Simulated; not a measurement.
# K2Zn2Sb2, a composed functional: a self-consistent calculation at fixed positions

Program: an electronic-structure code (development build), plane waves with its own PAW datasets. The cell is a known structure type with other elements put in, at an estimated volume, with no exact symmetry. It was generated, and needn't be a real material.

## Input

Lengths are in Å, energies in eV and positions fractional. Keys for the starting density, mixing and convergence are left out.

```yaml
crystal:
  lattice:
    - [4.52220622, -0.02906358, -0.00350699]
    - [-2.28627317, 3.87938057, 0.037983]
    - [-0.00811072, 0.09675356, 10.51659546]
  atoms:
    - { symbol: K, position: [0.996229, 0.009646, 0.007612] }
    - { symbol: K, position: [0.99528, 0.991258, 0.500207] }
    - { symbol: Zn, position: [0.301463, 0.647957, 0.747411] }
    - { symbol: Zn, position: [0.676299, 0.368095, 0.242838] }
    - { symbol: Sb, position: [0.346239, 0.67652, 0.254319] }
    - { symbol: Sb, position: [0.677462, 0.35138, 0.764558] }
kpoints:
  mp_grid: { grid: [5, 5, 2], shift: [0.0, 0.0, 0.0] }
magnetization:
  spin_polarized: false
scf:
  occupations: { method: fermi_dirac, width: 0.0282 }
  lower_state_search: "off"
hamiltonian:
  pseudopotentials: { kind: paw }
  xc: { exchange: pbe, correlation: pbe }
basis:
  ecutwfc: 420
```

## Result

- Free energy: -22684.7372 eV per cell, -3780.7895 eV per atom (its zero depends on the PAW datasets)
- Energy extrapolated to zero smearing: -22684.7371 eV per cell
- Valence electrons: 72
- k-points at the start of the run: 26
- Spin: not polarised

Electrons near each atom are the smooth valence density's integral over a sphere (radii in Å: K 1.40, Zn 1.40, Sb 1.40). The spheres may overlap, only waves up to 11 Å⁻¹ are summed, and the values aren't ionic charges.

| Atom | Electrons |
|---|---|
| K 1 | 7.84 |
| K 2 | 7.84 |
| Zn 3 | 11.28 |
| Zn 4 | 11.27 |
| Sb 5 | 13.26 |
| Sb 6 | 13.26 |

Long-wave Fourier components of the smooth valence density, as the integral over the cell of the density times exp(-iG·r), in electrons:

| h k l | d, Å | Re | Im |
|---|---|---|---|
| 0 0 1 | 10.515 | 1.25 | -0.42 |
| 0 0 2 | 5.258 | -31.4 | 0.95 |
| 1 -1 0 | 3.925 | -6.81 | -0.83 |
| 1 0 0 | 3.881 | -5.90 | 0.64 |
| 0 1 0 | 3.864 | -11.1 | 1.56 |
| 1 -1 -1 | 3.690 | -2.46 | 1.02 |
| 1 -1 1 | 3.664 | 1.64 | -2.95 |
| 1 0 1 | 3.651 | -1.13 | 3.83 |
| 0 1 1 | 3.649 | 2.67 | -3.20 |
| 1 0 -1 | 3.631 | 0.30 | -0.70 |
| 0 1 -1 | 3.605 | -3.86 | -1.04 |
| 0 0 3 | 3.505 | -2.71 | -0.53 |
| 1 -1 -2 | 3.161 | 26.6 | 2.35 |
| 0 1 2 | 3.142 | 31.4 | -2.62 |

This state isn't known to be the ground state.
